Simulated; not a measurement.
# FeCo, revPBE with spin-orbit coupling: a self-consistent calculation at fixed positions

Program: an electronic-structure code (development build), plane waves with its own PAW datasets. The cell is a known structure type with other elements put in, at an estimated volume. It was generated, and needn't be a real material.

## Input

Lengths are in Å, energies in eV and positions fractional. Keys for the starting density, mixing and convergence are left out.

```yaml
crystal:
  lattice:
    - [2.85848063, 0.0, 0.0]
    - [0.0, 2.85848063, 0.0]
    - [0.0, 0.0, 2.85848063]
  atoms:
    - { symbol: Fe, position: [0.0, 0.0, 0.0], spin: 2.8, spin_axis: [-0.83219, -0.22506, 0.50676] }
    - { symbol: Co, position: [0.5, 0.5, 0.5], spin: 2.1, spin_axis: [-0.54267, 0.8214, 0.17555] }
kpoints:
  mp_grid: { grid: [6, 6, 6], shift: [0.5, 0.5, 0.5] }
magnetization:
  noncollinear: true
  spin_orbit: true
scf:
  occupations: { method: cold, width: 0.124 }
hamiltonian:
  pseudopotentials: { kind: paw_fr }
  xc: revpbe
basis:
  ecutwfc: 420
```

## Result

The moments were held by a constraint that the input above leaves out: spin_locking {"lock_directions": true}.

- Free energy: -9613.7043 eV per cell, -4806.8522 eV per atom (its zero depends on the PAW datasets)
- Energy extrapolated to zero smearing: -9613.7019 eV per cell
- Valence electrons: 33
- k-points at the start of the run: 108
- Spin: spinor wavefunctions
- Total spin moment of the cell: about (-3.1, 0.7, 1.7) μB

Electrons near each atom are the smooth valence density's integral over a sphere (radii in Å: Fe 1.40, Co 1.39). The spheres may overlap, only waves up to 11 Å⁻¹ are summed, and the values aren't ionic charges. The spin moments are the program's own, under a smooth weight round each atom that overlaps its neighbours', so an atom can show some of a neighbour's spin and they needn't add up to the total.

| Atom | Electrons | Spin moment (x, y, z), μB |
|---|---|---|
| Fe 1 | 15.77 | -2.20, -0.59, 1.34 |
| Co 2 | 16.84 | -0.89, 1.27, 0.30 |

Long-wave Fourier components of the smooth valence density, as its integral over the cell times exp(-iG·r), in electrons:

| h k l | d, Å | Re | Im |
|---|---|---|---|
| 0 0 1 | 2.858 | -1.18 | 0.00 |
| 0 1 0 | 2.858 | -1.18 | 0.00 |
| 1 0 0 | 2.858 | -1.18 | 0.00 |
| 0 1 1 | 2.021 | 18.0 | 0.00 |
| 0 1 -1 | 2.021 | 18.0 | 0.00 |
| 1 0 1 | 2.021 | 18.0 | 0.00 |
| 1 0 -1 | 2.021 | 18.0 | 0.00 |
| 1 1 0 | 2.021 | 18.0 | 0.00 |
| 1 -1 0 | 2.021 | 18.0 | 0.00 |
| 1 1 1 | 1.650 | -1.15 | 0.00 |
| 1 1 -1 | 1.650 | -1.14 | 0.00 |
| 1 -1 1 | 1.650 | -1.15 | 0.00 |
| 1 -1 -1 | 1.650 | -1.14 | 0.00 |
| 0 0 2 | 1.429 | 12.1 | 0.00 |
